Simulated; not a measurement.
# P, a composed functional: a self-consistent calculation at fixed positions

Program: an electronic-structure code (development build), plane waves with its own PAW datasets. The system is an isolated atom, molecule or cluster in a periodic box.

## Input

Lengths are in Å, energies in eV and positions fractional. Keys for the starting density, mixing and convergence are left out.

```yaml
crystal:
  lattice:
    - [8.343437, 0.0, 0.0]
    - [0.0, 8.712578, 0.0]
    - [0.0, 0.0, 10.902651]
  atoms:
    - { symbol: P, position: [0.70869, 0.665223, 0.258816] }
kpoints:
  mp_grid: { grid: [1, 1, 1], shift: [0.0, 0.0, 0.0] }
magnetization:
  spin_polarized: false
scf:
  occupations: { method: fermi_dirac }
  lower_state_search: "off"
hamiltonian:
  pseudopotentials: { kind: paw }
  xc:
    exchange: { pbe: { weight: 1.0, kappa: 0.606, mu: 0.198 } }
    correlation: pbe
basis:
  ecutwfc: 420
```

## Result

- Free energy: -744.9892 eV per cell, -744.9892 eV per atom (its zero depends on the PAW datasets)
- Energy extrapolated to zero smearing: -744.7812 eV per cell
- Valence electrons: 5
- k-points at the start of the run: 1
- Spin: not polarised

Electrons near each atom are the smooth valence density's integral over a sphere (radii in Å: P 1.39). The spheres may overlap, only waves up to 11 Å⁻¹ are summed, and the values aren't ionic charges.

| Atom | Electrons |
|---|---|
| P 1 | 3.68 |

Long-wave Fourier components of the smooth valence density, as its integral over the cell times exp(-iG·r), in electrons:

| h k l | d, Å | Re | Im |
|---|---|---|---|
| 0 0 1 | 10.903 | -0.25 | -4.57 |
| 0 1 0 | 8.713 | -2.21 | 3.75 |
| 1 0 0 | 8.343 | -1.10 | 4.16 |
| 0 1 1 | 6.806 | 3.55 | 1.83 |
| 0 1 -1 | 6.806 | -3.32 | -2.22 |
| 1 0 1 | 6.626 | 3.86 | 0.80 |
| 1 0 -1 | 6.626 | -3.75 | -1.22 |
| 1 1 0 | 6.026 | -2.64 | -2.68 |
| 1 -1 0 | 6.026 | 3.62 | -1.01 |
| 0 0 2 | 5.451 | -3.51 | 0.39 |
| 1 1 1 | 5.274 | -2.32 | 2.56 |
| 1 1 -1 | 5.274 | 2.59 | -2.29 |
| 1 -1 1 | 5.274 | -1.11 | -3.27 |
| 1 -1 -1 | 5.274 | 0.75 | 3.37 |

This state isn't known to be the ground state.
